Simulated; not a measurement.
# Pt3As, a composed functional: a self-consistent calculation at fixed positions

Program: an electronic-structure code (development build), plane waves with its own PAW datasets. The cell is a known structure type with other elements put in, then strained and with its atoms displaced. It was generated, and needn't be a real material.

## Input

Lengths are in Å, energies in eV and positions fractional. Keys for the starting density, mixing and convergence are left out.

```yaml
crystal:
  lattice:
    - [0.005284, 3.348114, 3.370129]
    - [3.376051, 0.003233, 3.372179]
    - [3.36544, 3.339554, 0.013844]
  atoms:
    - { symbol: Pt, position: [0.291429, 0.225057, 0.24759] }
    - { symbol: Pt, position: [0.756598, 0.712206, 0.79118] }
    - { symbol: As, position: [0.00029, 0.997491, 0.926432] }
    - { symbol: Pt, position: [0.548155, 0.488904, 0.536646] }
kpoints:
  mp_grid: { grid: [3, 3, 3], shift: [0, 0, 0] }
magnetization:
  spin_polarized: false
scf:
  occupations: { method: fermi_dirac, width: 0.0115 }
hamiltonian:
  pseudopotentials: { kind: paw }
  xc:
    exchange: pbe
    correlation: pbe
    exx: { coeff: 0.317, omega: 0.271 }
basis:
  ecutwfc: 420
```

## Result

The hybrid ran on the mesh above. Its free energy and density were then corrected to a 5×5×5 mesh, by adding the change that a PBE run showed between the two meshes.

- Free energy: -42433.6990 eV per cell, -10608.4247 eV per atom (its zero depends on the PAW datasets)
- Valence electrons: 69
- k-points at the start of the run: 14
- Spin: not polarised

Electrons near each atom are the smooth valence density's integral over a sphere (radii in Å: Pt 1.40, As 1.40). The spheres may overlap, only waves up to 11 Å⁻¹ are summed, and the values aren't ionic charges.

| Atom | Electrons |
|---|---|
| Pt 1 | 16.82 |
| Pt 2 | 16.83 |
| As 3 | 13.76 |
| Pt 4 | 16.83 |

Long-wave Fourier components of the smooth valence density, as its integral over the cell times exp(-iG·r), in electrons:

| h k l | d, Å | Re | Im |
|---|---|---|---|
| 1 1 1 | 3.886 | -1.30 | 11.1 |
| 0 1 0 | 3.881 | -2.75 | -0.95 |
| 1 0 0 | 3.878 | -3.98 | 4.33 |
| 0 0 1 | 3.865 | 0.97 | 7.63 |
| 0 1 1 | 3.368 | -2.54 | 1.18 |
| 1 1 0 | 3.364 | -1.40 | -3.73 |
| 1 0 1 | 3.342 | -3.20 | 5.08 |
| 1 2 1 | 2.386 | 31.7 | 2.73 |
| 2 1 1 | 2.375 | 29.5 | -5.75 |
| 1 0 -1 | 2.375 | 31.9 | -4.79 |
| 1 -1 0 | 2.374 | 31.7 | -8.89 |
| 1 1 2 | 2.370 | 27.5 | -1.95 |
| 0 1 -1 | 2.367 | 31.0 | 4.05 |
| 0 2 1 | 2.032 | -0.91 | 3.86 |

This state isn't known to be the ground state.
